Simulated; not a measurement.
# Te2Mo6S6, r2SCAN: a self-consistent calculation at fixed positions

Program: an electronic-structure code (development build), plane waves with its own PAW datasets. The cell is a known structure type with other elements put in, then strained and with its atoms displaced. It was generated, and needn't be a real material.

## Input

Lengths are in Å, energies in eV and positions fractional. Keys for the starting density, mixing and convergence are left out.

```yaml
crystal:
  lattice:
    - [6.508463, 0.006071, -0.002795]
    - [-0.496669, 6.485489, 0.001096]
    - [-0.506006, -0.542512, 6.470152]
  atoms:
    - { symbol: Te, position: [0.210685, 0.210541, 0.182299] }
    - { symbol: Te, position: [0.767383, 0.799363, 0.823729] }
    - { symbol: Mo, position: [0.226579, 0.402564, 0.541272] }
    - { symbol: Mo, position: [0.540642, 0.186554, 0.444149] }
    - { symbol: Mo, position: [0.379595, 0.5647, 0.250139] }
    - { symbol: Mo, position: [0.762334, 0.580734, 0.46812] }
    - { symbol: Mo, position: [0.422092, 0.77394, 0.580149] }
    - { symbol: Mo, position: [0.596123, 0.427722, 0.780717] }
    - { symbol: S, position: [0.351792, 0.149788, 0.711313] }
    - { symbol: S, position: [0.797225, 0.425361, 0.193642] }
    - { symbol: S, position: [0.159237, 0.746793, 0.384143] }
    - { symbol: S, position: [0.634989, 0.873045, 0.280596] }
    - { symbol: S, position: [0.274045, 0.618435, 0.813637] }
    - { symbol: S, position: [0.86775, 0.280187, 0.639845] }
kpoints:
  mp_grid: { grid: [3, 3, 3], shift: [0.0, 0.5, 0.0] }
magnetization:
  spin_polarized: false
scf:
  occupations: { method: cold, width: 0.0322 }
  lower_state_search: "off"
hamiltonian:
  pseudopotentials: { kind: paw }
  xc: r2scan
basis:
  ecutwfc: 500
```

## Result

- Free energy: -49231.5038 eV per cell, -3516.5360 eV per atom (its zero depends on the PAW datasets)
- Energy extrapolated to zero smearing: -49231.5033 eV per cell
- Valence electrons: 152
- k-points at the start of the run: 14
- Spin: not polarised

Electrons near each atom are the smooth valence density's integral over a sphere (radii in Å: Te 1.40, Mo 1.40, S 1.32). The spheres may overlap, only waves up to 11 Å⁻¹ are summed, and the values aren't ionic charges.

| Atom | Electrons |
|---|---|
| Te 1 | 14.41 |
| Te 2 | 14.36 |
| Mo 3 | 13.51 |
| Mo 4 | 13.11 |
| Mo 5 | 13.31 |
| Mo 6 | 13.32 |
| Mo 7 | 13.71 |
| Mo 8 | 13.11 |
| S 9 | 5.90 |
| S 10 | 5.67 |
| S 11 | 6.09 |
| S 12 | 5.54 |
| S 13 | 5.90 |
| S 14 | 5.65 |

Long-wave Fourier components of the smooth valence density, as its integral over the cell times exp(-iG·r), in electrons:

| h k l | d, Å | Re | Im |
|---|---|---|---|
| 0 0 1 | 6.470 | -36.7 | 2.39 |
| 1 0 0 | 6.467 | -33.1 | -4.61 |
| 0 1 0 | 6.463 | -31.0 | -0.19 |
| 1 0 -1 | 4.780 | 32.1 | 8.13 |
| 0 1 -1 | 4.776 | 21.6 | 0.93 |
| 1 -1 0 | 4.771 | 20.0 | 3.70 |
| 1 1 0 | 4.395 | -11.0 | -1.61 |
| 0 1 1 | 4.393 | -0.42 | 0.06 |
| 1 0 1 | 4.392 | -4.08 | 0.09 |
| 1 1 -1 | 3.845 | 3.86 | -3.60 |
| 1 -1 -1 | 3.841 | 11.3 | -0.33 |
| 1 -1 1 | 3.838 | 18.6 | 1.53 |
| 1 1 1 | 3.457 | 0.08 | 2.55 |
| 0 0 2 | 3.235 | -12.7 | 1.06 |

This state isn't known to be the ground state.
